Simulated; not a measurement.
# O, r2SCAN: a self-consistent calculation at fixed positions

Program: an electronic-structure code (development build), plane waves with its own PAW datasets. The system is an isolated atom, molecule or cluster in a periodic box.

## Input

Lengths are in Å, energies in eV and positions fractional. Keys for the starting density, mixing and convergence are left out.

```yaml
crystal:
  lattice:
    - [9.275558, 0.0, 0.0]
    - [0.0, 9.275558, 0.0]
    - [0.0, 0.0, 9.275558]
  atoms:
    - { symbol: O, position: [0.5, 0.5, 0.5], spin: 2.0 }
kpoints:
  mp_grid: { grid: [1, 1, 1], shift: [0.0, 0.0, 0.0] }
magnetization:
  spin_polarized: true
scf:
  occupations: { method: fermi_dirac }
hamiltonian:
  pseudopotentials: { kind: paw }
  xc: r2scan
basis:
  ecutwfc: 500
```

## Result

- Free energy: -563.1424 eV per cell, -563.1424 eV per atom (its zero depends on the PAW datasets)
- Energy extrapolated to zero smearing: -563.1424 eV per cell
- Valence electrons: 6
- k-points at the start of the run: 1 (the crystal's symmetry wasn't imposed)
- Spin: collinear
- Total spin moment of the cell: about 2.0 μB

Electrons near each atom are the smooth valence density's integral over a sphere (radii in Å: O 0.95). The spheres may overlap, only waves up to 11 Å⁻¹ are summed, and the values aren't ionic charges. The spin moments are the program's own, from other spheres that don't overlap.

| Atom | Electrons | Spin moment, μB |
|---|---|---|
| O 1 | 5.04 | 2.00 |

Long-wave Fourier components of the smooth valence density, as its integral over the cell times exp(-iG·r), in electrons:

| h k l | d, Å | Re | Im |
|---|---|---|---|
| 0 0 1 | 9.276 | -5.78 | 0.00 |
| 0 1 0 | 9.276 | -5.75 | 0.00 |
| 1 0 0 | 9.276 | -5.75 | 0.00 |
| 0 1 1 | 6.559 | 5.55 | 0.00 |
| 0 1 -1 | 6.559 | 5.55 | 0.00 |
| 1 0 1 | 6.559 | 5.55 | 0.00 |
| 1 0 -1 | 6.559 | 5.55 | 0.00 |
| 1 1 0 | 6.559 | 5.58 | 0.00 |
| 1 -1 0 | 6.559 | 5.47 | 0.00 |
| 1 1 1 | 5.355 | -5.38 | 0.00 |
| 1 1 -1 | 5.355 | -5.38 | 0.00 |
| 1 -1 1 | 5.355 | -5.28 | 0.00 |
| 1 -1 -1 | 5.355 | -5.28 | 0.00 |
| 0 0 2 | 4.638 | 5.20 | 0.00 |

This state isn't known to be the ground state.
